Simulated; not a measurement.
# SnS3Mn, PBE: a self-consistent calculation at fixed positions

Program: an electronic-structure code (development build), plane waves with its own PAW datasets. The cell is disordered. It was generated, and needn't be a real material.

## Input

Lengths are in Å, energies in eV and positions fractional. Keys for the starting density, mixing and convergence are left out.

```yaml
crystal:
  lattice:
    - [5.846149, -0.500581, -1.231553]
    - [-1.092728, 5.904397, -0.457764]
    - [-1.324151, -0.875992, 5.406252]
  atoms:
    - { symbol: Sn, position: [0.73814, 0.471505, 0.338144] }
    - { symbol: S, position: [0.006269, 0.02718, 0.465802] }
    - { symbol: S, position: [0.337691, 0.512972, 0.750206] }
    - { symbol: S, position: [0.694921, 0.013196, 0.891111] }
    - { symbol: Mn, position: [0.376268, 0.885023, 0.241064] }
kpoints:
  mp_grid: { grid: [4, 3, 4], shift: [0.5, 0.0, 0.5] }
magnetization:
  spin_polarized: false
scf:
  occupations: { method: fermi_dirac }
  lower_state_search: "off"
hamiltonian:
  pseudopotentials: { kind: paw }
  xc: pbe
basis:
  ecutwfc: 420
```

## Result

- Free energy: -12621.7417 eV per cell, -2524.3483 eV per atom (its zero depends on the PAW datasets)
- Energy extrapolated to zero smearing: -12621.4974 eV per cell
- Valence electrons: 47
- k-points at the start of the run: 24
- Spin: not polarised

Electrons near each atom are the smooth valence density's integral over a sphere (radii in Å: Sn 1.40, S 1.32, Mn 1.40). The spheres may overlap, only waves up to 11 Å⁻¹ are summed, and the values aren't ionic charges.

| Atom | Electrons |
|---|---|
| Sn 1 | 11.81 |
| S 2 | 4.89 |
| S 3 | 4.88 |
| S 4 | 4.85 |
| Mn 5 | 13.58 |

Long-wave Fourier components of the smooth valence density, as its integral over the cell times exp(-iG·r), in electrons:

| h k l | d, Å | Re | Im |
|---|---|---|---|
| 0 1 0 | 5.533 | 3.32 | 5.78 |
| 1 0 0 | 5.102 | -9.41 | 2.27 |
| 1 0 -1 | 4.877 | -6.98 | -8.34 |
| 0 0 1 | 4.860 | -5.87 | -15.5 |
| 1 -1 0 | 4.670 | -9.20 | -2.99 |
| 0 1 -1 | 4.421 | -1.18 | 4.67 |
| 1 -1 -1 | 3.693 | 8.94 | -5.24 |
| 1 1 -1 | 3.625 | 18.7 | 7.64 |
| 1 1 0 | 3.222 | 5.16 | -14.3 |
| 0 1 1 | 3.181 | 9.75 | -1.22 |
| 1 -1 1 | 3.115 | -15.0 | 17.1 |
| 2 0 -1 | 2.904 | -7.53 | -3.48 |
| 1 -2 0 | 2.903 | -5.52 | 14.2 |
| 1 0 1 | 2.893 | -2.88 | 2.79 |

This state isn't known to be the ground state.
